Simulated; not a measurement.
# C4OS2H8, a composed functional: a self-consistent calculation at fixed positions

Program: an electronic-structure code (development build), plane waves with its own PAW datasets. The system is an isolated atom, molecule or cluster in a periodic box.

## Input

Lengths are in Å, energies in eV and positions fractional. Keys for the starting density, mixing and convergence are left out.

```yaml
crystal:
  lattice:
    - [13.069623, 0.0, 0.0]
    - [0.0, 13.186767, 0.0]
    - [0.0, 0.0, 13.314896]
  atoms:
    - { symbol: C, position: [0.468585849, 0.460782643, 0.497817302] }
    - { symbol: C, position: [0.503763995, 0.526253045, 0.559480753] }
    - { symbol: C, position: [0.61218326, 0.515661484, 0.598155967] }
    - { symbol: O, position: [0.528681095, 0.382228507, 0.462539095] }
    - { symbol: C, position: [0.441260373, 0.619998201, 0.596536289] }
    - { symbol: S, position: [0.335812677, 0.472236127, 0.449764533] }
    - { symbol: S, position: [0.367722371, 0.58045065, 0.337365095] }
    - { symbol: H, position: [0.631612106, 0.440882218, 0.608085814] }
    - { symbol: H, position: [0.664187323, 0.546345191, 0.545968305] }
    - { symbol: H, position: [0.62342654, 0.559493504, 0.670373324] }
    - { symbol: H, position: [0.527088125, 0.332829499, 0.51852498] }
    - { symbol: H, position: [0.370046803, 0.592588627, 0.624376015] }
    - { symbol: H, position: [0.425186829, 0.667170501, 0.532484031] }
    - { symbol: H, position: [0.482455342, 0.654647569, 0.65936154] }
    - { symbol: H, position: [0.47301523, 0.566451632, 0.329626676] }
kpoints:
  mp_grid: { grid: [1, 1, 1], shift: [0.0, 0.0, 0.0] }
magnetization:
  spin_polarized: false
scf:
  occupations: { method: fermi_dirac }
  lower_state_search: "off"
hamiltonian:
  pseudopotentials: { kind: paw }
  xc: { exchange: { pbe: 0.37, rpbe: 0.63 }, correlation: pbesol }
basis:
  ecutwfc: 420
```

## Result

- Free energy: -3521.6625 eV per cell, -234.7775 eV per atom (its zero depends on the PAW datasets)
- Energy extrapolated to zero smearing: -3521.6625 eV per cell
- Valence electrons: 42
- k-points at the start of the run: 1
- Spin: not polarised

Electrons near each atom are the smooth valence density's integral over a sphere (radii in Å: C 1.06, O 0.95, S 1.32, H 0.66). The spheres may overlap, only waves up to 11 Å⁻¹ are summed, and the values aren't ionic charges.

| Atom | Electrons |
|---|---|
| C 1 | 4.87 |
| C 2 | 4.74 |
| C 3 | 4.72 |
| O 4 | 5.97 |
| C 5 | 4.62 |
| S 6 | 5.49 |
| S 7 | 5.48 |
| H 8 | 0.97 |
| H 9 | 0.92 |
| H 10 | 0.83 |
| H 11 | 1.00 |
| H 12 | 0.91 |
| H 13 | 0.89 |
| H 14 | 0.88 |
| H 15 | 0.72 |

Long-wave Fourier components of the smooth valence density, as its integral over the cell times exp(-iG·r), in electrons:

| h k l | d, Å | Re | Im |
|---|---|---|---|
| 0 0 1 | 13.315 | -33.8 | 0.31 |
| 0 1 0 | 13.187 | -35.3 | 2.55 |
| 1 0 0 | 13.070 | -33.1 | -6.82 |
| 0 1 1 | 9.369 | 26.5 | -0.16 |
| 0 1 -1 | 9.369 | 30.4 | 0.25 |
| 1 0 1 | 9.327 | 20.9 | 3.28 |
| 1 0 -1 | 9.327 | 33.2 | 6.04 |
| 1 1 0 | 9.283 | 30.6 | 4.06 |
| 1 -1 0 | 9.283 | 24.2 | 7.03 |
| 1 1 1 | 7.615 | -16.5 | -4.15 |
| 1 1 -1 | 7.615 | -32.3 | -4.54 |
| 1 -1 1 | 7.615 | -16.8 | -1.36 |
| 1 -1 -1 | 7.615 | -24.1 | -5.36 |
| 0 0 2 | 6.657 | 16.7 | -2.60 |

This state isn't known to be the ground state.
